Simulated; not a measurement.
# Co2O4H2, r2SCAN: a self-consistent calculation at fixed positions

Program: an electronic-structure code (development build), plane waves with its own PAW datasets. The cell matches entry 9009885 of the Crystallography Open Database, at 1.031 times its volume per atom.

## Input

Lengths are in Å, energies in eV and positions fractional. Keys for the starting density, mixing and convergence are left out.

```yaml
crystal:
  lattice:
    - [0.0, 1.66462293, 8.9937685]
    - [-1.44160371, -0.83231147, 8.9937685]
    - [1.44160371, -0.83231147, 8.9937685]
  atoms:
    - { symbol: Co, position: [0.0, 0.0, 0.0], spin: 3.0 }
    - { symbol: Co, position: [0.5, 0.5, 0.5], spin: -3.0 }
    - { symbol: O, position: [0.20255, 0.20255, 0.20255], spin: 0.0 }
    - { symbol: O, position: [0.70255, 0.70255, 0.70255], spin: 0.0 }
    - { symbol: O, position: [0.29745, 0.29745, 0.29745], spin: 0.0 }
    - { symbol: O, position: [0.79745, 0.79745, 0.79745], spin: 0.0 }
    - { symbol: H, position: [0.25, 0.25, 0.25], spin: 0.0 }
    - { symbol: H, position: [0.75, 0.75, 0.75], spin: 0.0 }
kpoints:
  mp_grid: { grid: [7, 7, 7], shift: [0.0, 0.0, 0.0] }
magnetization:
  spin_polarized: true
scf:
  occupations: { method: tetrahedron }
hamiltonian:
  pseudopotentials: { kind: paw }
  xc: r2scan
total_charge: -1
basis:
  ecutwfc: 500
```

## Result

- Free energy: -12558.1159 eV per cell, -1569.7645 eV per atom (its zero depends on the PAW datasets)
- Valence electrons: 61
- k-points at the start of the run: 44
- Spin: collinear
- Total spin moment of the cell: about -1.0 μB

Electrons near each atom are the smooth valence density's integral over a sphere (radii in Å: Co 1.39, O 0.95, H 0.66). The spheres may overlap, only waves up to 11 Å⁻¹ are summed, and the values aren't ionic charges. The spin moments are the program's own, from other spheres that don't overlap.

| Atom | Electrons | Spin moment, μB |
|---|---|---|
| Co 1 | 17.87 | -0.51 |
| Co 2 | 17.87 | -0.51 |
| O 3 | 5.84 | 0.02 |
| O 4 | 5.84 | 0.02 |
| O 5 | 5.84 | 0.02 |
| O 6 | 5.84 | 0.02 |
| H 7 | 0.72 | -0.01 |
| H 8 | 0.72 | -0.01 |

Long-wave Fourier components of the smooth valence density, as its integral over the cell times exp(-iG·r), in electrons:

| h k l | d, Å | Re | Im |
|---|---|---|---|
| 2 2 2 | 4.497 | 32.3 | 0.00 |
| 0 1 1 | 2.455 | 8.87 | 0.00 |
| 1 1 0 | 2.455 | 8.87 | 0.00 |
| 1 0 1 | 2.455 | 8.87 | 0.00 |
| 1 2 1 | 2.342 | 28.0 | 0.00 |
| 2 1 1 | 2.342 | 28.0 | 0.00 |
| 1 1 2 | 2.342 | 28.0 | 0.00 |
| 4 4 4 | 2.248 | 8.97 | 0.00 |
| 2 3 3 | 2.007 | 11.1 | 0.00 |
| 3 3 2 | 2.007 | 11.1 | 0.00 |
| 3 2 3 | 2.007 | 11.1 | 0.00 |
| 3 4 3 | 1.833 | 27.7 | 0.00 |
| 3 3 4 | 1.833 | 27.7 | 0.00 |
| 4 3 3 | 1.833 | 27.7 | 0.00 |

This state isn't known to be the ground state.
